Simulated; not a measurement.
# Si4Re4La, PBEsol with spin-orbit coupling: a self-consistent calculation at fixed positions

Program: an electronic-structure code (development build), plane waves with its own PAW datasets. The cell is a crystal's, with a point defect. It was generated, and needn't be a real material.

## Input

Lengths are in Å, energies in eV and positions fractional. Keys for the starting density, mixing and convergence are left out.

```yaml
crystal:
  lattice:
    - [0.003159, 4.178064, -0.025194]
    - [4.240799, 0.003228, 0.009019]
    - [2.099583, 2.15458, -10.547678]
  atoms:
    - { symbol: Si, position: [0.593718, 0.342684, 0.296482] }
    - { symbol: Si, position: [0.399162, 0.64709, 0.711515] }
    - { symbol: Re, position: [0.98677, 0.733516, 0.578554] }
    - { symbol: Re, position: [0.07643, 0.270513, 0.42289] }
    - { symbol: Re, position: [0.462706, 0.199857, 0.572737] }
    - { symbol: Re, position: [0.565395, 0.790381, 0.423892] }
    - { symbol: La, position: [0.832383, 0.120104, 0.82872] }
    - { symbol: Si, position: [0.736011, 0.467327, 0.06011] }
    - { symbol: Si, position: [0.309132, 0.502059, 0.933402] }
kpoints:
  mp_grid: { grid: [5, 4, 2], shift: [0.5, 0.5, 0.0] }
magnetization:
  noncollinear: true
  spin_orbit: true
scf:
  occupations: { method: methfessel_paxton, width: 0.25 }
hamiltonian:
  pseudopotentials: { kind: paw_fr }
  xc: pbesol
basis:
  ecutwfc: 420
```

## Result

- Free energy: -51706.0943 eV per cell, -5745.1216 eV per atom (its zero depends on the PAW datasets)
- Energy extrapolated to zero smearing: -51706.0920 eV per cell
- Valence electrons: 87
- k-points at the start of the run: 20
- Spin: spinor wavefunctions, with every site's spin moment under 0.01 μB

Electrons near each atom are the smooth valence density's integral over a sphere (radii in Å: Si 1.40, Re 1.40, La 1.40). The spheres may overlap, only waves up to 11 Å⁻¹ are summed, and the values aren't ionic charges.

| Atom | Electrons |
|---|---|
| Si 1 | 3.76 |
| Si 2 | 3.83 |
| Re 3 | 13.87 |
| Re 4 | 13.89 |
| Re 5 | 13.91 |
| Re 6 | 13.81 |
| La 7 | 8.28 |
| Si 8 | 3.13 |
| Si 9 | 3.41 |

Long-wave Fourier components of the smooth valence density, as its integral over the cell times exp(-iG·r), in electrons:

| h k l | d, Å | Re | Im |
|---|---|---|---|
| 0 0 1 | 10.539 | -41.0 | 8.80 |
| 0 0 2 | 5.269 | 22.9 | 6.88 |
| 0 1 0 | 4.161 | 1.78 | -4.48 |
| 0 1 1 | 4.154 | -4.43 | 1.70 |
| 1 0 1 | 4.108 | 1.04 | 7.59 |
| 1 0 0 | 4.089 | -1.21 | 2.91 |
| 0 1 -1 | 3.638 | -3.39 | -5.44 |
| 0 1 2 | 3.624 | 4.54 | 3.71 |
| 1 0 2 | 3.610 | -3.47 | -2.64 |
| 1 0 -1 | 3.572 | 2.22 | 1.48 |
| 0 0 3 | 3.513 | -6.98 | -0.61 |
| 0 1 -2 | 2.996 | -4.24 | -0.70 |
| 1 0 3 | 2.986 | -0.34 | -2.72 |
| 0 1 3 | 2.983 | -5.05 | 3.52 |

This state isn't known to be the ground state.
